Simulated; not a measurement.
# Pb2Cr2O6, PBE +U: a self-consistent calculation at fixed positions

Program: an electronic-structure code (development build), plane waves with its own PAW datasets. The cell is a known structure type with other elements put in, at an estimated volume. It was generated, and needn't be a real material.

## Input

Lengths are in Å, energies in eV and positions fractional. Keys for the starting density, mixing and convergence are left out.

```yaml
crystal:
  lattice:
    - [3.83830573, 0.0, 4.0707096]
    - [0.0, 3.83830573, 0.0]
    - [3.83830573, 0.0, -4.0707096]
  atoms:
    - { symbol: Pb, position: [0.0, 0.0, 0.0] }
    - { symbol: Pb, position: [0.5, 0.0, 0.5] }
    - { symbol: Cr, position: [0.0184, 0.5, 0.4816] }
    - { symbol: Cr, position: [0.5184, 0.5, 0.9816] }
    - { symbol: O, position: [0.305, 0.5, 0.195] }
    - { symbol: O, position: [0.805, 0.5, 0.695] }
    - { symbol: O, position: [0.0545, 0.0, 0.4455] }
    - { symbol: O, position: [0.5545, 0.0, 0.9455] }
    - { symbol: O, position: [0.3045, 0.5, 0.6955] }
    - { symbol: O, position: [0.8045, 0.5, 0.1955] }
kpoints:
  mp_grid: { grid: [3, 5, 3], shift: [0.0, 0.5, 0.0] }
magnetization:
  spin_polarized: true
scf:
  occupations: { method: methfessel_paxton, width: 0.0354 }
hamiltonian:
  pseudopotentials: { kind: paw }
  xc: pbe
  hubbard:
    projectors: all-electron-ortho-atomic
    sites:
      - { species: Cr, l: d, u_eff: 5.74 }
      - { species: O, l: p, u_eff: 0.0 }
    v: [{ species: [Cr, O], l: [d, p], v: 0.51, r_cut: 2.085 }]
basis:
  ecutwfc: 420
```

## Result

- Free energy: -33964.8897 eV per cell, -3396.4890 eV per atom (its zero depends on the PAW datasets)
- Energy extrapolated to zero smearing: -33964.8897 eV per cell
- Valence electrons: 92
- k-points at the start of the run: 23 (the crystal's symmetry wasn't imposed)
- Spin: collinear
- Total spin moment of the cell: about 4.0 μB

Electrons near each atom are the smooth valence density's integral over a sphere (radii in Å: Pb 1.40, Cr 1.40, O 0.95). The spheres may overlap, only waves up to 11 Å⁻¹ are summed, and the values aren't ionic charges. The spin moments are the program's own, from other spheres that don't overlap.

| Atom | Electrons | Spin moment, μB |
|---|---|---|
| Pb 1 | 11.83 | -0.05 |
| Pb 2 | 11.83 | -0.05 |
| Cr 3 | 14.56 | 2.02 |
| Cr 4 | 14.56 | 2.02 |
| O 5 | 5.67 | -0.26 |
| O 6 | 5.67 | -0.26 |
| O 7 | 5.70 | -0.15 |
| O 8 | 5.70 | -0.15 |
| O 9 | 5.70 | -0.15 |
| O 10 | 5.70 | -0.15 |

Long-wave Fourier components of the smooth valence density, as the integral over the cell of the density times exp(-iG·r), in electrons:

| h k l | d, Å | Re | Im |
|---|---|---|---|
| 1 0 -1 | 4.071 | -10.1 | 11.4 |
| 0 1 0 | 3.838 | -12.8 | 0.00 |
| 1 0 1 | 3.838 | -12.8 | 0.00 |
| 0 0 2 | 2.793 | 24.4 | -1.42 |
| 1 1 -1 | 2.793 | 24.4 | 1.41 |
| 1 -1 -1 | 2.793 | 24.4 | 1.41 |
| 2 0 0 | 2.793 | 24.4 | 1.42 |
| 1 1 1 | 2.714 | 22.1 | 0.00 |
| 1 -1 1 | 2.714 | 22.1 | 0.00 |
| 0 1 2 | 2.258 | 12.3 | 10.1 |
| 0 1 -2 | 2.258 | 12.3 | -10.1 |
| 2 1 0 | 2.258 | 12.3 | -10.1 |
| 2 -1 0 | 2.258 | 12.3 | -10.1 |
| 2 0 -2 | 2.035 | 24.5 | -24.3 |

This state isn't known to be the ground state.
